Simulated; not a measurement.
# As4Rh4La4, r2SCAN: a self-consistent calculation at fixed positions

Program: an electronic-structure code (development build), plane waves with its own PAW datasets. The cell is strained, with displaced atoms. It was generated, and needn't be a real material.

## Input

Lengths are in Å, energies in eV and positions fractional. Keys for the starting density, mixing and convergence are left out.

```yaml
crystal:
  lattice:
    - [-2.158372, 2.069972, 7.525207]
    - [4.309149, 0.003344, -0.003064]
    - [0.006688, 8.662223, -0.105206]
  atoms:
    - { symbol: As, position: [0.035175, 0.035506, 0.982518] }
    - { symbol: As, position: [0.002158, 0.007316, 0.501198] }
    - { symbol: As, position: [0.496912, 0.22566, 0.631541] }
    - { symbol: As, position: [0.497864, 0.268482, 0.135454] }
    - { symbol: Rh, position: [0.35436, 0.185628, 0.932008] }
    - { symbol: Rh, position: [0.317183, 0.16714, 0.39799] }
    - { symbol: Rh, position: [0.813726, 0.364797, 0.534897] }
    - { symbol: Rh, position: [0.824436, 0.408584, 0.035738] }
    - { symbol: La, position: [0.165127, 0.590792, 0.190709] }
    - { symbol: La, position: [0.161009, 0.551381, 0.71354] }
    - { symbol: La, position: [0.673107, 0.810431, 0.838017] }
    - { symbol: La, position: [0.668729, 0.827127, 0.327577] }
kpoints:
  mp_grid: { grid: [3, 4, 2], shift: [0.5, 0.5, 0.0] }
magnetization:
  spin_polarized: false
scf:
  occupations: { method: fermi_dirac }
  lower_state_search: "off"
hamiltonian:
  pseudopotentials: { kind: paw }
  xc: r2scan
basis:
  ecutwfc: 500
```

## Result

- Free energy: -70192.4298 eV per cell, -5849.3691 eV per atom (its zero depends on the PAW datasets)
- Energy extrapolated to zero smearing: -70192.3153 eV per cell
- Valence electrons: 172
- k-points at the start of the run: 12
- Spin: not polarised

Electrons near each atom are the smooth valence density's integral over a sphere (radii in Å: As 1.40, Rh 1.40, La 1.40). The spheres may overlap, only waves up to 11 Å⁻¹ are summed, and the values aren't ionic charges.

| Atom | Electrons |
|---|---|
| As 1 | 14.30 |
| As 2 | 14.31 |
| As 3 | 14.23 |
| As 4 | 14.53 |
| Rh 5 | 16.49 |
| Rh 6 | 16.39 |
| Rh 7 | 16.36 |
| Rh 8 | 16.30 |
| La 9 | 8.15 |
| La 10 | 8.13 |
| La 11 | 8.14 |
| La 12 | 8.12 |

Long-wave Fourier components of the smooth valence density, as its integral over the cell times exp(-iG·r), in electrons:

| h k l | d, Å | Re | Im |
|---|---|---|---|
| 0 0 1 | 8.379 | 3.21 | -1.49 |
| 1 0 0 | 7.548 | -2.37 | -1.55 |
| 1 0 1 | 6.486 | -4.93 | -1.46 |
| 1 0 -1 | 5.011 | 0.35 | -5.21 |
| 0 0 2 | 4.190 | 41.6 | -6.40 |
| 1 -1 0 | 4.145 | 11.3 | -40.1 |
| 0 1 0 | 4.142 | 10.2 | -51.6 |
| 1 0 2 | 4.135 | 41.8 | 13.4 |
| 2 0 1 | 3.824 | 4.36 | 3.71 |
| 0 1 1 | 3.823 | -5.93 | 1.22 |
| 1 -1 1 | 3.820 | -0.55 | -6.31 |
| 2 0 0 | 3.774 | 5.78 | 17.4 |
| 1 -1 -1 | 3.619 | 5.17 | -2.03 |
| 0 1 -1 | 3.612 | -5.46 | -1.20 |

This state isn't known to be the ground state.
